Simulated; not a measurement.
# Ni4V2Y, r2SCAN with spin-orbit coupling: a self-consistent calculation at fixed positions

Program: an electronic-structure code (development build), plane waves with its own PAW datasets. The cell is a crystal's, with a point defect. It was generated, and needn't be a real material.

## Input

Lengths are in Å, energies in eV and positions fractional. Keys for the starting density, mixing and convergence are left out.

```yaml
crystal:
  lattice:
    - [-0.006264, -0.027653, 4.907159]
    - [3.088194, -3.073966, 2.467027]
    - [3.120059, 3.099567, -2.474903]
  atoms:
    - { symbol: Ni, position: [0.259745, 0.009278, 0.594406], spin: 2, spin_axis: [0.61826, 0.6142, -0.49042] }
    - { symbol: Ni, position: [0.245458, 0.414147, 0.972177], spin: 2, spin_axis: [0.61826, 0.6142, -0.49042] }
    - { symbol: Ni, position: [0.689403, 0.017398, 0.429818], spin: 2, spin_axis: [0.61826, 0.6142, -0.49042] }
    - { symbol: V, position: [0.714015, 0.57622, 0.95265], spin: 2, spin_axis: [0.61826, 0.6142, -0.49042] }
    - { symbol: "Y", position: [0.996075, 0.985224, 0.015372] }
    - { symbol: V, position: [0.804429, 0.519185, 0.5253], spin: 2, spin_axis: [0.61826, 0.6142, -0.49042] }
    - { symbol: Ni, position: [0.270764, 0.493682, 0.51771], spin: 2, spin_axis: [0.61826, 0.6142, -0.49042] }
kpoints:
  mp_grid: { grid: [5, 4, 4], shift: [0.0, 0.5, 0.5] }
magnetization:
  noncollinear: true
  spin_orbit: true
scf:
  occupations: { method: fermi_dirac }
hamiltonian:
  pseudopotentials: { kind: paw_fr }
  xc: r2scan
basis:
  ecutwfc: 500
```

## Result

- Free energy: -33061.7772 eV per cell, -4723.1110 eV per atom (its zero depends on the PAW datasets)
- Energy extrapolated to zero smearing: -33061.6728 eV per cell
- Valence electrons: 109
- k-points at the start of the run: 80
- Spin: spinor wavefunctions
- Total spin moment of the cell: about (0.9, 0.9, -0.7) μB

Electrons near each atom are the smooth valence density's integral over a sphere (radii in Å: Ni 1.38, V 1.40, Y 1.40). The spheres may overlap, only waves up to 11 Å⁻¹ are summed, and the values aren't ionic charges. The spin moments are the program's own, under a smooth weight round each atom that overlaps its neighbours', so an atom can show some of a neighbour's spin and they needn't add up to the total.

| Atom | Electrons | Spin moment (x, y, z), μB |
|---|---|---|
| Ni 1 | 18.01 | 0.04, 0.04, -0.03 |
| Ni 2 | 18.20 | 0.04, 0.04, -0.03 |
| Ni 3 | 17.88 | 0.08, 0.08, -0.06 |
| V 4 | 12.56 | 0.80, 0.80, -0.64 |
| Y 5 | 9.25 | 0.04, 0.04, -0.03 |
| V 6 | 12.76 | -0.24, -0.24, 0.19 |
| Ni 7 | 18.09 | 0.05, 0.05, -0.04 |

Long-wave Fourier components of the smooth valence density, as its integral over the cell times exp(-iG·r), in electrons:

| h k l | d, Å | Re | Im |
|---|---|---|---|
| 0 0 1 | 4.386 | -20.2 | 10.5 |
| 0 1 0 | 4.349 | -9.88 | -4.56 |
| 1 1 -1 | 3.856 | -10.5 | -0.14 |
| 1 0 -1 | 3.854 | -4.75 | -0.95 |
| 1 1 0 | 3.845 | -12.7 | 9.92 |
| 1 0 0 | 3.814 | -0.17 | -12.2 |
| 0 1 1 | 3.104 | -15.6 | -7.09 |
| 0 1 -1 | 3.073 | -15.2 | 4.69 |
| 2 1 -1 | 2.454 | 27.1 | 16.7 |
| 1 0 -2 | 2.426 | 20.6 | -3.92 |
| 1 1 -2 | 2.419 | 10.8 | 17.6 |
| 1 1 1 | 2.411 | 13.4 | -4.18 |
| 1 2 0 | 2.409 | 18.3 | -5.58 |
| 1 2 -1 | 2.405 | 7.57 | 2.68 |

This state isn't known to be the ground state.
